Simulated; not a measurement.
# Tl4O6C2, PBE: a self-consistent calculation at fixed positions

Program: an electronic-structure code (development build), plane waves with its own PAW datasets. The cell is a slab in vacuum. It was generated, and needn't be a real material.

## Input

Lengths are in Å, energies in eV and positions fractional. Keys for the starting density, mixing and convergence are left out.

```yaml
crystal:
  lattice:
    - [7.101992, 0.0, 0.0]
    - [-0.864763, 5.997134, 0.0]
    - [0.0, 0.0, 18.93808424]
  atoms:
    - { symbol: Tl, position: [0.426314, 0.538081, 0.55733829] }
    - { symbol: Tl, position: [0.209227, 0.095374, 0.43751762] }
    - { symbol: Tl, position: [0.711117, 0.432085, 0.41858943] }
    - { symbol: Tl, position: [0.948453, 0.210772, 0.58141057] }
    - { symbol: O, position: [0.694134, 0.920174, 0.55547913] }
    - { symbol: O, position: [0.781319, 0.586832, 0.52394052] }
    - { symbol: O, position: [0.938692, 0.72746, 0.41973493] }
    - { symbol: O, position: [0.861015, 0.052434, 0.45767738] }
    - { symbol: O, position: [0.570341, 0.86839, 0.45643439] }
    - { symbol: O, position: [0.105552, 0.759648, 0.52034255] }
    - { symbol: C, position: [0.729328, 0.972101, 0.48738806] }
    - { symbol: C, position: [0.939308, 0.680724, 0.49312471] }
kpoints:
  mp_grid: { grid: [3, 3, 1], shift: [0.5, 0.5, 0.0] }
magnetization:
  spin_polarized: false
scf:
  occupations: { method: fermi_dirac }
hamiltonian:
  pseudopotentials: { kind: paw }
  xc: pbe
basis:
  ecutwfc: 420
efield:
  axis: 3
  dipole_correction: true
```

## Result

- Free energy: -49676.1897 eV per cell, -4139.6825 eV per atom (its zero depends on the PAW datasets)
- Energy extrapolated to zero smearing: -49676.1886 eV per cell
- Valence electrons: 96
- k-points at the start of the run: 5
- Spin: not polarised

Electrons near each atom are the smooth valence density's integral over a sphere (radii in Å: Tl 1.40, O 0.95, C 1.06). The spheres may overlap, only waves up to 11 Å⁻¹ are summed, and the values aren't ionic charges.

| Atom | Electrons |
|---|---|
| Tl 1 | 11.10 |
| Tl 2 | 11.13 |
| Tl 3 | 11.34 |
| Tl 4 | 11.20 |
| O 5 | 5.85 |
| O 6 | 5.90 |
| O 7 | 5.77 |
| O 8 | 6.19 |
| O 9 | 5.82 |
| O 10 | 5.85 |
| C 11 | 6.31 |
| C 12 | 5.36 |

Long-wave Fourier components of the smooth valence density, as its integral over the cell times exp(-iG·r), in electrons:

| h k l | d, Å | Re | Im |
|---|---|---|---|
| 0 0 1 | 18.938 | -87.9 | -3.30 |
| 0 0 2 | 9.469 | 66.4 | 5.54 |
| 1 0 0 | 7.029 | 10.9 | 19.9 |
| 1 0 1 | 6.590 | -7.43 | -18.3 |
| 1 0 -1 | 6.590 | -11.8 | -18.0 |
| 0 0 3 | 6.313 | -38.0 | -6.06 |
| 0 1 0 | 5.997 | 2.03 | 4.50 |
| 0 1 1 | 5.717 | -1.34 | -7.88 |
| 0 1 -1 | 5.717 | -3.64 | -3.51 |
| 1 0 2 | 5.644 | 2.95 | 14.1 |
| 1 0 -2 | 5.644 | 10.0 | 12.6 |
| 0 1 2 | 5.066 | 2.14 | 13.5 |
| 0 1 -2 | 5.066 | 4.93 | 3.80 |
| 1 -1 0 | 4.922 | 13.5 | 0.87 |

This state isn't known to be the ground state.
